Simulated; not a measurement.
# Ag2F8Au2, a composed functional: a self-consistent calculation at fixed positions

Program: an electronic-structure code (development build), plane waves with its own PAW datasets. The cell is strained, with displaced atoms. It was generated, and needn't be a real material.

## Input

Lengths are in Å, energies in eV and positions fractional. Keys for the starting density, mixing and convergence are left out.

```yaml
crystal:
  lattice:
    - [-0.023452, 5.519314, -0.012087]
    - [5.690302, -0.023452, -0.16389]
    - [2.986485, 2.759219, -5.403284]
  atoms:
    - { symbol: Ag, position: [0.251078, 0.23195, 0.527806] }
    - { symbol: Ag, position: [0.760482, 0.735853, 0.504065] }
    - { symbol: F, position: [0.524571, 0.010672, 0.278446] }
    - { symbol: F, position: [0.030983, 0.215478, 0.23839] }
    - { symbol: F, position: [0.220157, 0.712537, 0.2228] }
    - { symbol: F, position: [0.679649, 0.537325, 0.248361] }
    - { symbol: F, position: [0.929029, 0.801094, 0.759932] }
    - { symbol: F, position: [0.428609, 0.950576, 0.76908] }
    - { symbol: F, position: [0.286816, 0.442602, 0.738403] }
    - { symbol: F, position: [0.784594, 0.310606, 0.759201] }
    - { symbol: Au, position: [0.491574, 0.008582, 0.989335] }
    - { symbol: Au, position: [0.020889, 0.503224, 0.968048] }
kpoints:
  mp_grid: { grid: [4, 4, 4], shift: [0.5, 0.5, 0.5] }
magnetization:
  spin_polarized: false
scf:
  occupations: { method: fermi_dirac }
  lower_state_search: "off"
hamiltonian:
  pseudopotentials: { kind: paw }
  xc: { exchange: { slater: 0.59, rpbe: 0.41 }, correlation: pbesol }
basis:
  ecutwfc: 420
```

## Result

- Free energy: -47244.0957 eV per cell, -3937.0080 eV per atom (its zero depends on the PAW datasets)
- Energy extrapolated to zero smearing: -47244.0945 eV per cell
- Valence electrons: 132
- k-points at the start of the run: 32
- Spin: not polarised

Electrons near each atom are the smooth valence density's integral over a sphere (radii in Å: Ag 1.40, F 0.96, Au 1.40). The spheres may overlap, only waves up to 11 Å⁻¹ are summed, and the values aren't ionic charges.

| Atom | Electrons |
|---|---|
| Ag 1 | 17.84 |
| Ag 2 | 17.80 |
| F 3 | 6.62 |
| F 4 | 6.73 |
| F 5 | 6.79 |
| F 6 | 6.60 |
| F 7 | 6.72 |
| F 8 | 6.76 |
| F 9 | 6.75 |
| F 10 | 6.75 |
| Au 11 | 18.85 |
| Au 12 | 18.59 |

Long-wave Fourier components of the smooth valence density, as the integral over the cell of the density times exp(-iG·r), in electrons:

| h k l | d, Å | Re | Im |
|---|---|---|---|
| 0 0 1 | 5.309 | 0.31 | 7.47 |
| 0 1 1 | 5.135 | 3.21 | -1.70 |
| 1 0 1 | 4.906 | 2.44 | -0.07 |
| 0 1 0 | 4.895 | 0.15 | 0.39 |
| 1 0 0 | 4.888 | -0.86 | -3.53 |
| 1 -1 0 | 3.976 | -8.66 | -3.53 |
| 1 1 1 | 3.942 | -9.10 | -5.58 |
| 1 -1 -1 | 3.240 | -53.6 | 2.58 |
| 1 1 2 | 3.233 | -49.6 | -1.55 |
| 1 -1 1 | 3.128 | -47.1 | 3.79 |
| 1 1 0 | 3.102 | -49.3 | -3.32 |
| 0 1 2 | 3.085 | -1.73 | 0.69 |
| 1 0 2 | 2.986 | -5.27 | -1.24 |
| 1 0 -1 | 2.973 | -1.29 | -5.55 |

This state isn't known to be the ground state.
